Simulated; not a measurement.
# Gd4In2Ge4, PBE +U: a self-consistent calculation at fixed positions

Program: an electronic-structure code (development build), plane waves with its own PAW datasets. The cell matches entry 4000650 of the Crystallography Open Database, at 0.963 times its volume per atom.

## Input

Lengths are in Å, energies in eV and positions fractional. Keys for the starting density, mixing and convergence are left out.

```yaml
crystal:
  lattice:
    - [7.24757249, 0.0, 0.0]
    - [0.0, 7.24757249, 0.0]
    - [0.0, 0.0, 4.17668101]
  atoms:
    - { symbol: Gd, position: [0.17858, 0.67858, 0.5] }
    - { symbol: Gd, position: [0.32142, 0.17858, 0.5] }
    - { symbol: Gd, position: [0.82142, 0.32142, 0.5] }
    - { symbol: Gd, position: [0.67858, 0.82142, 0.5] }
    - { symbol: In, position: [0.0, 0.0, 0.0] }
    - { symbol: In, position: [0.5, 0.5, 0.0] }
    - { symbol: Ge, position: [0.37909, 0.87909, 0.0] }
    - { symbol: Ge, position: [0.12091, 0.37909, 0.0] }
    - { symbol: Ge, position: [0.62091, 0.12091, 0.0] }
    - { symbol: Ge, position: [0.87909, 0.62091, 0.0] }
kpoints:
  mp_grid: { grid: [3, 3, 4], shift: [0.0, 0.0, 0.0] }
magnetization:
  spin_polarized: true
scf:
  occupations: { method: fermi_dirac }
hamiltonian:
  pseudopotentials: { kind: paw }
  xc: pbe
  hubbard:
    projectors: atomic
    sites: [{ species: Gd, l: f, u: 5.37, j: 0.8 }]
basis:
  ecutwfc: 420
```

## Result

- Free energy: -65710.7949 eV per cell, -6571.0795 eV per atom (its zero depends on the PAW datasets)
- Energy extrapolated to zero smearing: -65710.7442 eV per cell
- Valence electrons: 154
- k-points at the start of the run: 19 (the crystal's symmetry wasn't imposed)
- Spin: collinear
- Total spin moment of the cell: about 0.0 μB

Electrons near each atom are the smooth valence density's integral over a sphere (radii in Å: Gd 1.40, In 1.40, Ge 1.40). The spheres may overlap, only waves up to 11 Å⁻¹ are summed, and the values aren't ionic charges. The spin moments are the program's own, from other spheres that don't overlap.

| Atom | Electrons | Spin moment, μB |
|---|---|---|
| Gd 1 | 15.78 | -7.07 |
| Gd 2 | 15.78 | 7.07 |
| Gd 3 | 15.78 | -7.07 |
| Gd 4 | 15.78 | 7.07 |
| In 5 | 11.49 | 0.00 |
| In 6 | 11.49 | 0.00 |
| Ge 7 | 13.19 | -0.01 |
| Ge 8 | 13.19 | 0.01 |
| Ge 9 | 13.19 | -0.01 |
| Ge 10 | 13.19 | 0.01 |

Long-wave Fourier components of the smooth valence density, as its integral over the cell times exp(-iG·r), in electrons:

| h k l | d, Å | Re | Im |
|---|---|---|---|
| 1 1 0 | 5.125 | -15.3 | 0.00 |
| 1 -1 0 | 5.125 | -15.3 | 0.00 |
| 0 0 1 | 4.177 | 12.0 | 0.00 |
| 0 2 0 | 3.624 | -10.2 | 0.00 |
| 2 0 0 | 3.624 | -10.2 | 0.00 |
| 1 2 0 | 3.241 | -3.14 | 0.00 |
| 1 -2 0 | 3.241 | 3.14 | 0.00 |
| 2 1 0 | 3.241 | 3.14 | 0.00 |
| 2 -1 0 | 3.241 | -3.14 | 0.00 |
| 1 1 1 | 3.238 | 3.19 | 0.00 |
| 1 1 -1 | 3.238 | 3.19 | 0.00 |
| 1 -1 1 | 3.238 | 3.19 | 0.00 |
| 1 -1 -1 | 3.238 | 3.19 | 0.00 |
| 0 2 1 | 2.737 | 39.4 | 0.00 |

A later search on this cell and these settings reached a state 2.4 meV per atom lower, so the state above isn't the ground state.
